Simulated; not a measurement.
# Os2S4Cd, BLYP with spin-orbit coupling: a self-consistent calculation at fixed positions

Program: an electronic-structure code (development build), plane waves with its own PAW datasets. The cell is a crystal's, with a point defect. It was generated, and needn't be a real material.

## Input

Lengths are in Å, energies in eV and positions fractional. Keys for the starting density, mixing and convergence are left out.

```yaml
crystal:
  lattice:
    - [0.099252, 5.228447, -0.020477]
    - [5.466844, 0.099252, -0.15788]
    - [2.925667, 2.682347, -4.948433]
  atoms:
    - { symbol: Os, position: [0.460969, 0.501925, 0.003528], spin: 2, spin_axis: [0.4612, 0.42284, -0.78006] }
    - { symbol: S, position: [0.748805, 0.262741, 0.519958] }
    - { symbol: Cd, position: [0.998229, 0.019118, 0.007751] }
    - { symbol: S, position: [0.40173, 0.422182, 0.738163] }
    - { symbol: S, position: [0.592958, 0.143618, 0.265245] }
    - { symbol: Os, position: [0.858791, 0.872363, 0.708268], spin: 2, spin_axis: [0.4612, 0.42284, -0.78006] }
    - { symbol: S, position: [0.111293, 0.576501, 0.305734] }
kpoints:
  mp_grid: { grid: [4, 4, 4], shift: [0.0, 0.5, 0.5] }
magnetization:
  noncollinear: true
  spin_orbit: true
scf:
  occupations: { method: gaussian, width: 0.0199 }
hamiltonian:
  pseudopotentials: { kind: paw_fr }
  xc: blyp
basis:
  ecutwfc: 420
```

## Result

- Free energy: -34772.0590 eV per cell, -4967.4370 eV per atom (its zero depends on the PAW datasets)
- Energy extrapolated to zero smearing: -34772.0588 eV per cell
- Valence electrons: 76
- k-points at the start of the run: 64
- Spin: spinor wavefunctions, with every site's spin moment under 0.01 μB

Electrons near each atom are the smooth valence density's integral over a sphere (radii in Å: Os 1.40, S 1.32, Cd 1.40). The spheres may overlap, only waves up to 11 Å⁻¹ are summed, and the values aren't ionic charges.

| Atom | Electrons |
|---|---|
| Os 1 | 15.61 |
| S 2 | 6.03 |
| Cd 3 | 18.99 |
| S 4 | 5.83 |
| S 5 | 5.57 |
| Os 6 | 15.17 |
| S 7 | 5.76 |

Long-wave Fourier components of the smooth valence density, as its integral over the cell times exp(-iG·r), in electrons:

| h k l | d, Å | Re | Im |
|---|---|---|---|
| 0 1 1 | 4.879 | -4.38 | 4.86 |
| 0 0 1 | 4.853 | 19.8 | 7.65 |
| 0 1 0 | 4.643 | 7.65 | -0.33 |
| 1 0 1 | 4.613 | -5.58 | -4.36 |
| 1 0 0 | 4.590 | 8.58 | 8.19 |
| 1 1 1 | 3.846 | 16.1 | -2.08 |
| 1 -1 0 | 3.707 | 29.8 | 5.66 |
| 1 1 2 | 3.083 | 28.6 | -17.1 |
| 1 -1 -1 | 2.997 | 24.6 | -11.3 |
| 1 1 0 | 2.950 | 23.2 | 16.6 |
| 1 -1 1 | 2.897 | 21.2 | 18.1 |
| 0 1 2 | 2.857 | 2.90 | -11.4 |
| 1 0 2 | 2.758 | 6.61 | -6.69 |
| 1 0 -1 | 2.743 | 8.50 | -8.09 |

This state isn't known to be the ground state.
